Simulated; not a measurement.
# CaO2H2, PBEsol: a self-consistent calculation at fixed positions

Program: an electronic-structure code (development build), plane waves with its own PAW datasets. The cell matches entry 1000045 of the Crystallography Open Database, at 1.003 times its volume per atom.

## Input

Lengths are in Å, energies in eV and positions fractional. Keys for the starting density, mixing and convergence are left out.

```yaml
crystal:
  lattice:
    - [3.59002394, 0.0, 0.0]
    - [-1.79501197, 3.10905162, 0.0]
    - [0.0, 0.0, 4.88530361]
  atoms:
    - { symbol: Ca, position: [0.0, 0.0, 0.0] }
    - { symbol: O, position: [0.3333, 0.6667, 0.2346] }
    - { symbol: O, position: [0.6667, 0.3333, 0.7654] }
    - { symbol: H, position: [0.3333, 0.6667, 0.428] }
    - { symbol: H, position: [0.6667, 0.3333, 0.572] }
kpoints:
  mp_grid: { grid: [6, 6, 4], shift: [0.0, 0.0, 0.0] }
magnetization:
  spin_polarized: false
scf:
  occupations: { method: fermi_dirac }
  lower_state_search: "off"
hamiltonian:
  pseudopotentials: { kind: paw }
  xc: pbesol
basis:
  ecutwfc: 420
```

## Result

- Free energy: -2951.2114 eV per cell, -590.2423 eV per atom (its zero depends on the PAW datasets)
- Energy extrapolated to zero smearing: -2951.2114 eV per cell
- Valence electrons: 24
- k-points at the start of the run: 47
- Spin: not polarised

Electrons near each atom are the smooth valence density's integral over a sphere (radii in Å: Ca 1.40, O 0.95, H 0.66). The spheres may overlap, only waves up to 11 Å⁻¹ are summed, and the values aren't ionic charges.

| Atom | Electrons |
|---|---|
| Ca 1 | 8.59 |
| O 2 | 5.85 |
| O 3 | 5.85 |
| H 4 | 1.11 |
| H 5 | 1.11 |

Long-wave Fourier components of the smooth valence density, as its integral over the cell times exp(-iG·r), in electrons:

| h k l | d, Å | Re | Im |
|---|---|---|---|
| 0 0 1 | 4.885 | 7.44 | 0.00 |
| 1 -1 0 | 3.109 | 0.62 | 0.00 |
| 0 1 0 | 3.109 | 0.62 | 0.00 |
| 1 0 0 | 3.109 | 0.62 | 0.00 |
| 1 -1 1 | 2.623 | 12.5 | 0.00 |
| 1 -1 -1 | 2.623 | -2.44 | 0.00 |
| 0 1 1 | 2.623 | 12.5 | 0.00 |
| 0 1 -1 | 2.623 | -2.44 | 0.00 |
| 1 0 1 | 2.623 | -2.44 | 0.00 |
| 1 0 -1 | 2.623 | 12.5 | 0.00 |
| 0 0 2 | 2.443 | -2.56 | 0.00 |
| 1 -1 2 | 1.921 | 6.56 | 0.00 |
| 1 -1 -2 | 1.921 | 5.53 | 0.00 |
| 0 1 2 | 1.921 | 6.56 | 0.00 |

This state isn't known to be the ground state.
